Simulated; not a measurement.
# CdSr, r2SCAN: a self-consistent calculation at fixed positions

Program: an electronic-structure code (development build), plane waves with its own PAW datasets. The system is an isolated atom, molecule or cluster in a periodic box.

## Input

Lengths are in Å, energies in eV and positions fractional. Keys for the starting density, mixing and convergence are left out.

```yaml
crystal:
  lattice:
    - [11.029533, 0.0, 0.0]
    - [0.0, 14.955376, 0.0]
    - [0.0, 0.0, 8.890408]
  atoms:
    - { symbol: Cd, position: [0.894966, 0.006184, 0.275533] }
    - { symbol: Sr, position: [0.089835, 0.758763, 0.323171] }
kpoints:
  mp_grid: { grid: [1, 1, 1], shift: [0.0, 0.0, 0.0] }
magnetization:
  spin_polarized: false
scf:
  occupations: { method: cold, width: 0.161 }
  lower_state_search: "off"
hamiltonian:
  pseudopotentials: { kind: paw }
  xc: r2scan
basis:
  ecutwfc: 500
```

## Result

- Free energy: -11820.6089 eV per cell, -5910.3044 eV per atom (its zero depends on the PAW datasets)
- Energy extrapolated to zero smearing: -11820.6089 eV per cell
- Valence electrons: 30
- k-points at the start of the run: 1
- Spin: not polarised

Electrons near each atom are the smooth valence density's integral over a sphere (radii in Å: Cd 1.40, Sr 1.40). The spheres may overlap, only waves up to 11 Å⁻¹ are summed, and the values aren't ionic charges.

| Atom | Electrons |
|---|---|
| Cd 1 | 18.60 |
| Sr 2 | 7.85 |

Long-wave Fourier components of the smooth valence density, as its integral over the cell times exp(-iG·r), in electrons:

| h k l | d, Å | Re | Im |
|---|---|---|---|
| 0 1 0 | 14.955 | 20.1 | 8.71 |
| 1 0 0 | 11.030 | 23.0 | 6.98 |
| 0 0 1 | 8.890 | -6.87 | -26.5 |
| 1 1 0 | 8.877 | 20.5 | 18.1 |
| 1 -1 0 | 8.877 | 10.3 | 4.60 |
| 0 1 1 | 7.642 | 3.53 | -22.4 |
| 0 1 -1 | 7.642 | -9.89 | 15.2 |
| 0 2 0 | 7.478 | 10.3 | -0.53 |
| 1 0 1 | 6.922 | 1.94 | -20.3 |
| 1 0 -1 | 6.922 | -12.6 | 20.5 |
| 1 1 1 | 6.282 | 11.7 | -23.0 |
| 1 1 -1 | 6.282 | -20.4 | 14.0 |
| 1 -1 1 | 6.282 | 4.86 | -9.13 |
| 1 -1 -1 | 6.282 | -5.94 | 11.4 |

This state isn't known to be the ground state.
